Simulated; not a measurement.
# Ba2Pd2Yb2H6, r2SCAN: a self-consistent calculation at fixed positions

Program: an electronic-structure code (development build), plane waves with its own PAW datasets. The cell is a known structure type with other elements put in, at an estimated volume. It was generated, and needn't be a real material.

## Input

Lengths are in Å, energies in eV and positions fractional. Keys for the starting density, mixing and convergence are left out.

```yaml
crystal:
  lattice:
    - [3.009866, 5.213239, 0.0]
    - [-3.009866, 5.213239, 0.0]
    - [0.0, 0.0, 6.032671]
  atoms:
    - { symbol: Ba, position: [0.6667, 0.6666, 0.25] }
    - { symbol: Ba, position: [0.3334, 0.3333, 0.75] }
    - { symbol: Pd, position: [0.3333, 0.3334, 0.25] }
    - { symbol: Pd, position: [0.6666, 0.6667, 0.75] }
    - { symbol: Yb, position: [0.0, 0.0, 0.0] }
    - { symbol: Yb, position: [0.0, 0.0, 0.5] }
    - { symbol: H, position: [0.1563, 0.1562, 0.25] }
    - { symbol: H, position: [0.8438, 0.3125, 0.75] }
    - { symbol: H, position: [0.6875, 0.1563, 0.25] }
    - { symbol: H, position: [0.8437, 0.8438, 0.75] }
    - { symbol: H, position: [0.1562, 0.6875, 0.25] }
    - { symbol: H, position: [0.3125, 0.8437, 0.75] }
kpoints:
  mp_grid: { grid: [4, 4, 3], shift: [0.0, 0.0, 0.5] }
magnetization:
  spin_polarized: false
scf:
  occupations: { method: cold, width: 0.0221 }
  lower_state_search: standard
hamiltonian:
  pseudopotentials: { kind: paw }
  xc: r2scan
basis:
  ecutwfc: 500
```

## Result

- Free energy: -53612.8435 eV per cell, -4467.7370 eV per atom (its zero depends on the PAW datasets)
- Energy extrapolated to zero smearing: -53612.8433 eV per cell
- Valence electrons: 110
- k-points at the start of the run: 20
- Spin: not polarised

Electrons near each atom are the smooth valence density's integral over a sphere (radii in Å: Ba 1.40, Pd 1.40, Yb 1.40, H 0.66). The spheres may overlap, only waves up to 11 Å⁻¹ are summed, and the values aren't ionic charges.

| Atom | Electrons |
|---|---|
| Ba 1 | 7.42 |
| Ba 2 | 7.42 |
| Pd 3 | 17.39 |
| Pd 4 | 17.39 |
| Yb 5 | 22.20 |
| Yb 6 | 22.20 |
| H 7 | 0.68 |
| H 8 | 0.67 |
| H 9 | 0.67 |
| H 10 | 0.68 |
| H 11 | 0.67 |
| H 12 | 0.67 |

Long-wave Fourier components of the smooth valence density, as its integral over the cell times exp(-iG·r), in electrons:

| h k l | d, Å | Re | Im |
|---|---|---|---|
| 0 1 0 | 5.213 | 20.5 | 0.00 |
| 1 0 0 | 5.213 | 20.5 | 0.00 |
| 1 1 0 | 5.213 | 20.5 | 0.00 |
| 0 1 1 | 3.945 | -16.6 | 0.01 |
| 0 1 -1 | 3.945 | 16.6 | -0.01 |
| 1 0 1 | 3.945 | -16.6 | -0.01 |
| 1 0 -1 | 3.945 | 16.6 | 0.01 |
| 1 1 1 | 3.945 | 16.6 | 0.00 |
| 1 1 -1 | 3.945 | -16.6 | 0.00 |
| 0 0 2 | 3.016 | -1.73 | 0.00 |
| 1 -1 0 | 3.010 | 62.1 | 0.01 |
| 1 2 0 | 3.010 | 62.1 | -0.01 |
| 2 1 0 | 3.010 | 62.1 | 0.01 |
| 0 1 2 | 2.611 | 41.8 | 0.00 |

This state isn't known to be the ground state.
